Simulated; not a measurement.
# Tl3Sm3Mg3, r2SCAN: a self-consistent calculation at fixed positions

Program: an electronic-structure code (development build), plane waves with its own PAW datasets. The cell is strained, with displaced atoms. It was generated, and needn't be a real material.

## Input

Lengths are in Å, energies in eV and positions fractional. Keys for the starting density, mixing and convergence are left out.

```yaml
crystal:
  lattice:
    - [3.794379, 6.69511, -0.106565]
    - [-3.7492, 6.669025, -0.163398]
    - [0.034829, -0.095517, 4.783073]
  atoms:
    - { symbol: Tl, position: [0.329082, 0.326167, 0.51347] }
    - { symbol: Tl, position: [0.664747, 0.662957, 0.536996] }
    - { symbol: Tl, position: [0.983432, 0.006674, 0.019167] }
    - { symbol: Sm, position: [0.578116, 0.446323, 0.001859] }
    - { symbol: Sm, position: [0.41952, 0.991433, 0.999816] }
    - { symbol: Sm, position: [0.99096, 0.582891, 0.007042] }
    - { symbol: Mg, position: [0.235415, 0.757061, 0.502243] }
    - { symbol: Mg, position: [0.75654, 0.99199, 0.481712] }
    - { symbol: Mg, position: [0.014277, 0.222442, 0.480347] }
kpoints:
  mp_grid: { grid: [3, 3, 4], shift: [0.0, 0.0, 0.0] }
magnetization:
  spin_polarized: false
scf:
  occupations: { method: fermi_dirac }
  lower_state_search: standard
hamiltonian:
  pseudopotentials: { kind: paw }
  xc: r2scan
basis:
  ecutwfc: 500
```

## Result

- Free energy: -64917.7608 eV per cell, -7213.0845 eV per atom (its zero depends on the PAW datasets)
- Energy extrapolated to zero smearing: -64917.4862 eV per cell
- Valence electrons: 117
- k-points at the start of the run: 19
- Spin: not polarised

Electrons near each atom are the smooth valence density's integral over a sphere (radii in Å: Tl 1.40, Sm 1.40, Mg 1.40). The spheres may overlap, only waves up to 11 Å⁻¹ are summed, and the values aren't ionic charges.

| Atom | Electrons |
|---|---|
| Tl 1 | 11.48 |
| Tl 2 | 11.54 |
| Tl 3 | 11.50 |
| Sm 4 | 13.66 |
| Sm 5 | 13.66 |
| Sm 6 | 13.65 |
| Mg 7 | 8.91 |
| Mg 8 | 8.90 |
| Mg 9 | 8.93 |

Long-wave Fourier components of the smooth valence density, as its integral over the cell times exp(-iG·r), in electrons:

| h k l | d, Å | Re | Im |
|---|---|---|---|
| 1 1 0 | 6.678 | -0.99 | -2.71 |
| 1 0 0 | 6.588 | -0.09 | 0.77 |
| 0 1 0 | 6.547 | 0.09 | 2.77 |
| 0 0 1 | 4.780 | 1.25 | -0.59 |
| 1 1 -1 | 3.963 | -0.11 | 0.01 |
| 0 1 -1 | 3.922 | 1.06 | 4.91 |
| 1 0 -1 | 3.881 | 0.28 | 6.27 |
| 1 0 1 | 3.857 | 0.34 | -1.34 |
| 2 1 0 | 3.846 | 6.25 | 7.21 |
| 1 2 0 | 3.822 | 4.85 | -1.47 |
| 1 1 1 | 3.815 | 2.47 | -4.13 |
| 0 1 1 | 3.802 | -2.94 | -1.10 |
| 1 -1 0 | 3.771 | 9.73 | -2.79 |
| 2 2 0 | 3.339 | 12.0 | -2.41 |

This state isn't known to be the ground state.
